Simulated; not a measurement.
# Cd4Te4, PBE: a self-consistent calculation at fixed positions

Program: an electronic-structure code (development build), plane waves with its own PAW datasets. The cell is a crystal's, with a point defect. It was generated, and needn't be a real material.

## Input

Lengths are in Å, energies in eV and positions fractional. Keys for the starting density, mixing and convergence are left out.

```yaml
crystal:
  lattice:
    - [-6.473268, 0.016376, -0.038097]
    - [0.038097, -0.009294, 6.423596]
    - [3.239307, 6.384135, 3.221553]
  atoms:
    - { symbol: Cd, position: [0.002858, 0.991918, 0.007301] }
    - { symbol: Cd, position: [0.495917, 0.498505, 0.998109] }
    - { symbol: Te, position: [0.743211, 0.753748, 0.502523] }
    - { symbol: Cd, position: [0.262768, 0.245943, 0.500586] }
    - { symbol: Cd, position: [0.86232, 0.11223, 0.256984] }
    - { symbol: Te, position: [0.386361, 0.634781, 0.251687] }
    - { symbol: Te, position: [0.595251, 0.888576, 0.746148] }
    - { symbol: Te, position: [0.123594, 0.379965, 0.75113] }
kpoints:
  mp_grid: { grid: [3, 3, 3], shift: [0.5, 0.0, 0.0] }
magnetization:
  spin_polarized: false
scf:
  occupations: { method: fermi_dirac }
  lower_state_search: "off"
hamiltonian:
  pseudopotentials: { kind: paw }
  xc: pbe
basis:
  ecutwfc: 420
```

## Result

- Free energy: -60936.3994 eV per cell, -7617.0499 eV per atom (its zero depends on the PAW datasets)
- Energy extrapolated to zero smearing: -60936.3259 eV per cell
- Valence electrons: 144
- k-points at the start of the run: 14
- Spin: not polarised

Electrons near each atom are the smooth valence density's integral over a sphere (radii in Å: Cd 1.40, Te 1.40). The spheres may overlap, only waves up to 11 Å⁻¹ are summed, and the values aren't ionic charges.

| Atom | Electrons |
|---|---|
| Cd 1 | 18.74 |
| Cd 2 | 18.80 |
| Te 3 | 14.17 |
| Cd 4 | 18.81 |
| Cd 5 | 18.79 |
| Te 6 | 14.19 |
| Te 7 | 14.21 |
| Te 8 | 14.15 |

Long-wave Fourier components of the smooth valence density, as its integral over the cell times exp(-iG·r), in electrons:

| h k l | d, Å | Re | Im |
|---|---|---|---|
| 0 0 1 | 6.397 | 3.02 | -4.49 |
| 1 0 0 | 5.787 | -2.25 | -2.15 |
| 1 0 -1 | 5.764 | -4.42 | 6.53 |
| 0 1 0 | 5.747 | 5.76 | -5.42 |
| 0 1 1 | 5.734 | -2.52 | -0.01 |
| 1 -1 -1 | 4.587 | -0.18 | 3.28 |
| 1 1 0 | 4.533 | 8.13 | 1.78 |
| 1 -1 0 | 3.737 | 53.2 | 46.4 |
| 1 -1 -2 | 3.717 | 60.9 | -48.1 |
| 1 1 1 | 3.701 | 57.6 | -48.3 |
| 1 1 -1 | 3.696 | 53.9 | 48.9 |
| 1 0 1 | 3.570 | 7.20 | -0.75 |
| 0 1 -1 | 3.558 | -0.05 | 9.58 |
| 1 0 -2 | 3.553 | -1.83 | -7.13 |

This state isn't known to be the ground state.
